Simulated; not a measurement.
# H, PBE: a self-consistent calculation at fixed positions

Program: an electronic-structure code (development build), plane waves with its own PAW datasets. The system is an isolated atom, molecule or cluster in a periodic box.

## Input

Lengths are in Å, energies in eV and positions fractional. Keys for the starting density, mixing and convergence are left out.

```yaml
crystal:
  lattice:
    - [5.943656, 0.0, 0.0]
    - [0.0, 8.154746, 0.0]
    - [0.0, 0.0, 6.333412]
  atoms:
    - { symbol: H, position: [0.879163, 0.40156, 0.98049] }
kpoints:
  mp_grid: { grid: [1, 1, 1], shift: [0.0, 0.0, 0.0] }
magnetization:
  spin_polarized: false
scf:
  occupations: { method: fermi_dirac }
  lower_state_search: "off"
hamiltonian:
  pseudopotentials: { kind: paw }
  xc: pbe
basis:
  ecutwfc: 420
```

## Result

- Free energy: -12.6447 eV per cell, -12.6447 eV per atom (its zero depends on the PAW datasets)
- Energy extrapolated to zero smearing: -12.5754 eV per cell
- Valence electrons: 1
- k-points at the start of the run: 1
- Spin: not polarised

Electrons near each atom are the smooth valence density's integral over a sphere (radii in Å: H 0.66). The spheres may overlap, only waves up to 11 Å⁻¹ are summed, and the values aren't ionic charges.

| Atom | Electrons |
|---|---|
| H 1 | 0.41 |

Long-wave Fourier components of the smooth valence density, as its integral over the cell times exp(-iG·r), in electrons:

| h k l | d, Å | Re | Im |
|---|---|---|---|
| 0 1 0 | 8.155 | -0.74 | -0.52 |
| 0 0 1 | 6.333 | 0.84 | 0.10 |
| 1 0 0 | 5.944 | 0.60 | 0.57 |
| 0 1 1 | 5.002 | -0.57 | -0.52 |
| 0 1 -1 | 5.002 | -0.68 | -0.37 |
| 1 1 0 | 4.803 | -0.14 | -0.74 |
| 1 -1 0 | 4.803 | -0.75 | -0.11 |
| 1 0 1 | 4.334 | 0.46 | 0.55 |
| 1 0 -1 | 4.334 | 0.58 | 0.43 |
| 0 2 0 | 4.077 | 0.23 | 0.66 |
| 1 1 1 | 3.827 | -0.05 | -0.66 |
| 1 1 -1 | 3.827 | -0.20 | -0.63 |
| 1 -1 1 | 3.827 | -0.64 | -0.17 |
| 1 -1 -1 | 3.827 | -0.66 | -0.01 |

This state isn't known to be the ground state.
